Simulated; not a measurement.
# Br6Ti2, r2SCAN: a self-consistent calculation at fixed positions

Program: an electronic-structure code (development build), plane waves with its own PAW datasets. The cell is disordered. It was generated, and needn't be a real material.

## Input

Lengths are in Å, energies in eV and positions fractional. Keys for the starting density, mixing and convergence are left out.

```yaml
crystal:
  lattice:
    - [5.644635, 1.257558, -0.221775]
    - [0.384448, 5.980892, -0.171949]
    - [-0.678594, 0.266875, 7.211234]
  atoms:
    - { symbol: Br, position: [0.871406, 0.749497, 0.555951] }
    - { symbol: Br, position: [0.60864, 0.131215, 0.272806] }
    - { symbol: Br, position: [0.240776, 0.121963, 0.89029] }
    - { symbol: Br, position: [0.787577, 0.9563, 0.919683] }
    - { symbol: Ti, position: [0.078051, 0.5024, 0.19471] }
    - { symbol: Ti, position: [0.329886, 0.85659, 0.509355] }
    - { symbol: Br, position: [0.742063, 0.440514, 0.806618] }
    - { symbol: Br, position: [0.509173, 0.701433, 0.112597] }
kpoints:
  mp_grid: { grid: [3, 3, 3], shift: [0.0, 0.0, 0.0] }
magnetization:
  spin_polarized: false
scf:
  occupations: { method: cold, width: 0.0967 }
  lower_state_search: "off"
hamiltonian:
  pseudopotentials: { kind: paw }
  xc: r2scan
basis:
  ecutwfc: 500
```

## Result

- Free energy: -21762.7849 eV per cell, -2720.3481 eV per atom (its zero depends on the PAW datasets)
- Energy extrapolated to zero smearing: -21762.7898 eV per cell
- Valence electrons: 66
- k-points at the start of the run: 14
- Spin: not polarised

Electrons near each atom are the smooth valence density's integral over a sphere (radii in Å: Br 1.40, Ti 1.40). The spheres may overlap, only waves up to 11 Å⁻¹ are summed, and the values aren't ionic charges.

| Atom | Electrons |
|---|---|
| Br 1 | 6.03 |
| Br 2 | 6.01 |
| Br 3 | 6.00 |
| Br 4 | 6.00 |
| Ti 5 | 10.15 |
| Ti 6 | 10.19 |
| Br 7 | 5.99 |
| Br 8 | 6.02 |

Long-wave Fourier components of the smooth valence density, as its integral over the cell times exp(-iG·r), in electrons:

| h k l | d, Å | Re | Im |
|---|---|---|---|
| 0 0 1 | 7.189 | 3.16 | -4.70 |
| 0 1 0 | 5.751 | 2.39 | 10.3 |
| 1 0 0 | 5.510 | -0.73 | -0.29 |
| 1 1 0 | 4.697 | -8.32 | -3.60 |
| 1 0 -1 | 4.669 | 7.33 | 4.22 |
| 0 1 1 | 4.577 | -4.28 | -2.82 |
| 0 1 -1 | 4.410 | -5.88 | -16.2 |
| 1 0 1 | 4.127 | -2.87 | 5.25 |
| 1 1 -1 | 4.079 | -12.5 | -2.93 |
| 1 1 1 | 3.800 | 4.47 | 8.04 |
| 0 0 2 | 3.595 | 1.44 | -1.70 |
| 1 -1 0 | 3.513 | -11.4 | -0.30 |
| 1 -1 -1 | 3.295 | -1.16 | -3.96 |
| 1 0 -2 | 3.203 | -0.95 | -3.08 |

This state isn't known to be the ground state.
